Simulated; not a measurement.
# Eu2As2P8, r2SCAN: a self-consistent calculation at fixed positions

Program: an electronic-structure code (development build), plane waves with its own PAW datasets. The cell is a known structure type with other elements put in, at an estimated volume. It was generated, and needn't be a real material.

## Input

Lengths are in Å, energies in eV and positions fractional. Keys for the starting density, mixing and convergence are left out.

```yaml
crystal:
  lattice:
    - [-4.165375, 4.165375, 3.730326]
    - [4.165375, -4.165375, 3.730326]
    - [4.165375, 4.165375, -3.730326]
  atoms:
    - { symbol: Eu, position: [0.875, 0.125, 0.75] }
    - { symbol: Eu, position: [0.125, 0.875, 0.25] }
    - { symbol: As, position: [0.625, 0.375, 0.25] }
    - { symbol: As, position: [0.375, 0.625, 0.75] }
    - { symbol: P, position: [0.6319, 0.199, 0.4329] }
    - { symbol: P, position: [0.199, 0.2661, 0.5671] }
    - { symbol: P, position: [0.2661, 0.199, 0.0671] }
    - { symbol: P, position: [0.199, 0.6319, 0.9329] }
    - { symbol: P, position: [0.3681, 0.801, 0.5671] }
    - { symbol: P, position: [0.801, 0.3681, 0.0671] }
    - { symbol: P, position: [0.7339, 0.801, 0.9329] }
    - { symbol: P, position: [0.801, 0.7339, 0.4329] }
kpoints:
  mp_grid: { grid: [3, 3, 3], shift: [0.0, 0.0, 0.0] }
magnetization:
  spin_polarized: false
scf:
  occupations: { method: fermi_dirac, width: 0.038 }
hamiltonian:
  pseudopotentials: { kind: paw }
  xc: r2scan
basis:
  ecutwfc: 500
```

## Result

- Free energy: -33339.8243 eV per cell, -2778.3187 eV per atom (its zero depends on the PAW datasets)
- Energy extrapolated to zero smearing: -33339.7947 eV per cell
- Valence electrons: 104
- k-points at the start of the run: 14 (the crystal's symmetry wasn't imposed)
- Spin: not polarised

Electrons near each atom are the smooth valence density's integral over a sphere (radii in Å: Eu 1.40, As 1.40, P 1.39). The spheres may overlap, only waves up to 11 Å⁻¹ are summed, and the values aren't ionic charges.

| Atom | Electrons |
|---|---|
| Eu 1 | 14.91 |
| Eu 2 | 14.91 |
| As 3 | 15.59 |
| As 4 | 15.59 |
| P 5 | 4.76 |
| P 6 | 4.76 |
| P 7 | 4.75 |
| P 8 | 4.75 |
| P 9 | 4.76 |
| P 10 | 4.75 |
| P 11 | 4.75 |
| P 12 | 4.76 |

Long-wave Fourier components of the smooth valence density, as its integral over the cell times exp(-iG·r), in electrons:

| h k l | d, Å | Re | Im |
|---|---|---|---|
| 0 1 0 | 5.558 | 0.17 | 0.00 |
| 0 1 -1 | 5.558 | -0.17 | 0.00 |
| 1 0 0 | 5.558 | 0.19 | 0.00 |
| 1 0 -1 | 5.558 | 0.19 | 0.00 |
| 1 -1 1 | 4.165 | -51.8 | 0.00 |
| 1 -1 -1 | 4.165 | 51.8 | 0.00 |
| 0 1 1 | 3.333 | -5.38 | 0.00 |
| 0 1 -2 | 3.333 | 5.38 | 0.00 |
| 1 0 1 | 3.333 | 5.44 | 0.00 |
| 1 0 -2 | 3.333 | 5.44 | 0.00 |
| 1 -2 0 | 3.333 | 5.40 | 0.00 |
| 1 -2 1 | 3.333 | 5.40 | 0.00 |
| 2 -1 0 | 3.333 | 5.47 | 0.00 |
| 2 -1 -1 | 3.333 | -5.47 | 0.00 |

This state isn't known to be the ground state.
